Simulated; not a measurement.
# La4Fe4O12, PBE: a self-consistent calculation at fixed positions

Program: an electronic-structure code (development build), plane waves with its own PAW datasets. The cell matches entry 1561808 of the Crystallography Open Database, at 0.990 times its volume per atom.

## Input

Lengths are in Å, energies in eV and positions fractional. Keys for the starting density, mixing and convergence are left out.

```yaml
crystal:
  lattice:
    - [2.80519807, -1.61958036, 9.09218444]
    - [-2.80519807, 1.61958036, 4.54609222]
    - [2.80519807, 4.85874109, 0.0]
  atoms:
    - { symbol: La, position: [0.25, 0.25, 0.0], spin: 0.0 }
    - { symbol: La, position: [0.75, 0.25, 0.5], spin: 0.0 }
    - { symbol: La, position: [0.25, 0.75, 0.5], spin: 0.0 }
    - { symbol: La, position: [0.75, 0.75, 0.0], spin: 0.0 }
    - { symbol: Fe, position: [0.0, 0.0, 0.0], spin: 4.0 }
    - { symbol: Fe, position: [0.5, 0.0, 0.5], spin: 4.0 }
    - { symbol: Fe, position: [0.0, 0.5, 0.5], spin: -4.0 }
    - { symbol: Fe, position: [0.5, 0.5, 0.0], spin: -4.0 }
    - { symbol: O, position: [0.02893, 0.19204, 0.27893], spin: 0.0 }
    - { symbol: O, position: [0.52893, 0.19204, 0.77893], spin: 0.0 }
    - { symbol: O, position: [0.47102, 0.30786, 0.27898], spin: 0.0 }
    - { symbol: O, position: [0.97102, 0.30786, 0.77898], spin: 0.0 }
    - { symbol: O, position: [0.24995, 0.75, 0.94209], spin: 0.0 }
    - { symbol: O, position: [0.74995, 0.75, 0.44209], spin: 0.0 }
    - { symbol: O, position: [0.47107, 0.80796, 0.22107], spin: 0.0 }
    - { symbol: O, position: [0.97107, 0.80796, 0.72107], spin: 0.0 }
    - { symbol: O, position: [0.02898, 0.69214, 0.22102], spin: 0.0 }
    - { symbol: O, position: [0.52898, 0.69214, 0.72102], spin: 0.0 }
    - { symbol: O, position: [0.25005, 0.25, 0.55791], spin: 0.0 }
    - { symbol: O, position: [0.75005, 0.25, 0.05791], spin: 0.0 }
kpoints:
  mp_grid: { grid: [3, 4, 3], shift: [0.0, 0.0, 0.0] }
magnetization:
  spin_polarized: true
scf:
  occupations: { method: fermi_dirac, width: 0.0204 }
hamiltonian:
  pseudopotentials: { kind: paw }
  xc: pbe
basis:
  ecutwfc: 420
```

## Result

- Free energy: -49749.4500 eV per cell, -2487.4725 eV per atom (its zero depends on the PAW datasets)
- Energy extrapolated to zero smearing: -49749.4500 eV per cell
- Valence electrons: 180
- k-points at the start of the run: 19
- Spin: collinear
- Total spin moment of the cell: about 0.0 μB

Electrons near each atom are the smooth valence density's integral over a sphere (radii in Å: La 1.40, Fe 1.40, O 0.95). The spheres may overlap, only waves up to 11 Å⁻¹ are summed, and the values aren't ionic charges. The spin moments are the program's own, from other spheres that don't overlap.

| Atom | Electrons | Spin moment, μB |
|---|---|---|
| La 1 | 8.13 | 0.00 |
| La 2 | 8.13 | 0.00 |
| La 3 | 8.13 | 0.00 |
| La 4 | 8.13 | 0.00 |
| Fe 5 | 16.04 | 3.55 |
| Fe 6 | 16.04 | 3.55 |
| Fe 7 | 16.03 | -3.55 |
| Fe 8 | 16.03 | -3.55 |
| O 9 | 5.68 | 0.00 |
| O 10 | 5.68 | 0.00 |
| O 11 | 5.68 | 0.00 |
| O 12 | 5.68 | 0.00 |
| O 13 | 5.68 | 0.00 |
| O 14 | 5.68 | 0.00 |
| O 15 | 5.68 | 0.00 |
| O 16 | 5.68 | 0.00 |
| O 17 | 5.68 | 0.00 |
| O 18 | 5.68 | 0.00 |
| O 19 | 5.68 | 0.00 |
| O 20 | 5.68 | 0.00 |

Long-wave Fourier components of the smooth valence density, as its integral over the cell times exp(-iG·r), in electrons:

| h k l | d, Å | Re | Im |
|---|---|---|---|
| 2 1 0 | 4.546 | 0.04 | 0.00 |
| 1 1 -1 | 3.957 | 45.5 | 0.00 |
| 2 0 0 | 3.957 | 45.5 | 0.00 |
| 1 1 1 | 3.957 | 45.5 | 0.00 |
| 1 -1 1 | 2.805 | 38.0 | 0.00 |
| 0 0 2 | 2.805 | 38.0 | 0.00 |
| 1 -1 -1 | 2.805 | 38.0 | 0.00 |
| 3 1 1 | 2.791 | 42.3 | 0.00 |
| 2 2 0 | 2.791 | 42.3 | 0.00 |
| 3 1 -1 | 2.791 | 42.3 | 0.00 |
| 1 2 -1 | 2.387 | 20.8 | 0.00 |
| 3 0 1 | 2.387 | -20.8 | 0.00 |
| 2 1 -2 | 2.387 | -20.8 | 0.00 |
| 2 1 2 | 2.387 | 20.8 | 0.00 |

This state isn't known to be the ground state.
